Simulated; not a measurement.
# NaScTe2, r2SCAN: a self-consistent calculation at fixed positions

Program: an electronic-structure code (development build), plane waves with its own PAW datasets. The cell is strained, with displaced atoms. It was generated, and needn't be a real material.

## Input

Lengths are in Å, energies in eV and positions fractional. Keys for the starting density, mixing and convergence are left out.

```yaml
crystal:
  lattice:
    - [4.1324, 0.009381, -0.001203]
    - [-2.058076, 3.566047, 0.008893]
    - [-2.065633, 1.202589, 7.435805]
  atoms:
    - { symbol: Na, position: [0.049274, 0.885868, 0.973731] }
    - { symbol: Sc, position: [0.540501, 0.551637, 0.476586] }
    - { symbol: Te, position: [0.260141, 0.68513, 0.728362] }
    - { symbol: Te, position: [0.699335, 0.275128, 0.284974] }
kpoints:
  mp_grid: { grid: [5, 5, 3], shift: [0.5, 0.0, 0.5] }
magnetization:
  spin_polarized: false
scf:
  occupations: { method: fermi_dirac }
  lower_state_search: "off"
hamiltonian:
  pseudopotentials: { kind: paw }
  xc: r2scan
basis:
  ecutwfc: 500
```

## Result

- Free energy: -17623.3795 eV per cell, -4405.8449 eV per atom (its zero depends on the PAW datasets)
- Energy extrapolated to zero smearing: -17623.3791 eV per cell
- Valence electrons: 52
- k-points at the start of the run: 38
- Spin: not polarised

Electrons near each atom are the smooth valence density's integral over a sphere (radii in Å: Na 1.40, Sc 1.40, Te 1.40). The spheres may overlap, only waves up to 11 Å⁻¹ are summed, and the values aren't ionic charges.

| Atom | Electrons |
|---|---|
| Na 1 | 8.31 |
| Sc 2 | 9.58 |
| Te 3 | 14.28 |
| Te 4 | 14.39 |

Long-wave Fourier components of the smooth valence density, as its integral over the cell times exp(-iG·r), in electrons:

| h k l | d, Å | Re | Im |
|---|---|---|---|
| 0 0 1 | 7.432 | -6.54 | 0.22 |
| 0 0 2 | 3.716 | -7.09 | 6.21 |
| 1 0 0 | 3.539 | -4.24 | -0.86 |
| 1 -1 -1 | 3.526 | 8.61 | -5.42 |
| 0 1 0 | 3.523 | -7.37 | 6.15 |
| 1 0 -1 | 3.410 | -6.73 | -9.24 |
| 0 1 1 | 3.405 | -7.50 | 2.62 |
| 1 -1 0 | 3.397 | -8.18 | -5.55 |
| 1 0 1 | 3.017 | 31.8 | -0.02 |
| 1 -1 -2 | 3.010 | 20.1 | -6.76 |
| 0 1 -1 | 3.000 | 29.8 | 3.75 |
| 0 1 2 | 2.794 | 7.85 | 6.24 |
| 1 0 -2 | 2.791 | 9.12 | 1.17 |
| 1 -1 1 | 2.783 | -6.68 | -5.95 |

This state isn't known to be the ground state.
